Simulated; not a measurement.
# Pr2Ir2AlC, a composed functional: a self-consistent calculation at fixed positions

Program: an electronic-structure code (development build), plane waves with its own PAW datasets. The cell is a known structure type with other elements put in, then strained and with its atoms displaced. It was generated, and needn't be a real material.

## Input

Lengths are in Å, energies in eV and positions fractional. Keys for the starting density, mixing and convergence are left out.

```yaml
crystal:
  lattice:
    - [-2.08221, 3.106513, 4.522095]
    - [4.225755, 0.015429, 0.017968]
    - [2.10506, 3.1501, -4.541565]
  atoms:
    - { symbol: Pr, position: [0.195243, 0.697305, 0.809104] }
    - { symbol: Pr, position: [0.809877, 0.310688, 0.191008] }
    - { symbol: Ir, position: [0.292273, 0.994663, 0.284738] }
    - { symbol: Ir, position: [0.698142, 0.998838, 0.699652] }
    - { symbol: Al, position: [0.494484, 0.509878, 0.490482] }
    - { symbol: C, position: [0.005111, 0.006298, 0.998731] }
kpoints:
  mp_grid: { grid: [4, 5, 4], shift: [0.0, 0.5, 0.0] }
magnetization:
  spin_polarized: false
scf:
  occupations: { method: fermi_dirac }
  lower_state_search: standard
hamiltonian:
  pseudopotentials: { kind: paw }
  xc: { exchange: r2scan, correlation: pbe }
basis:
  ecutwfc: 500
```

## Result

- Free energy: -38581.9152 eV per cell, -6430.3192 eV per atom (its zero depends on the PAW datasets)
- Energy extrapolated to zero smearing: -38581.5826 eV per cell
- Valence electrons: 67
- k-points at the start of the run: 42
- Spin: not polarised

Electrons near each atom are the smooth valence density's integral over a sphere (radii in Å: Pr 1.40, Ir 1.40, Al 1.40, C 1.06). The spheres may overlap, only waves up to 11 Å⁻¹ are summed, and the values aren't ionic charges.

| Atom | Electrons |
|---|---|
| Pr 1 | 10.39 |
| Pr 2 | 10.39 |
| Ir 3 | 16.59 |
| Ir 4 | 16.43 |
| Al 5 | 2.57 |
| C 6 | 4.23 |

Long-wave Fourier components of the smooth valence density, as its integral over the cell times exp(-iG·r), in electrons:

| h k l | d, Å | Re | Im |
|---|---|---|---|
| 0 0 1 | 5.167 | 0.93 | -0.44 |
| 1 0 0 | 5.137 | -0.06 | -0.51 |
| 1 0 -1 | 4.541 | 18.7 | -0.47 |
| 0 1 0 | 3.844 | 21.0 | 0.61 |
| 1 -1 -1 | 3.819 | 20.6 | -1.06 |
| 0 1 1 | 3.514 | -15.8 | -0.16 |
| 1 -1 0 | 3.490 | -16.9 | -0.09 |
| 1 0 1 | 3.128 | -2.73 | -1.61 |
| 1 1 0 | 2.784 | 4.96 | -0.73 |
| 0 1 -1 | 2.781 | 4.92 | -0.21 |
| 1 -1 -2 | 2.774 | 5.77 | 0.39 |
| 2 -1 -1 | 2.753 | 3.77 | -0.02 |
| 1 0 -2 | 2.732 | -11.0 | 0.33 |
| 2 0 -1 | 2.718 | -12.4 | 0.07 |

This state isn't known to be the ground state.
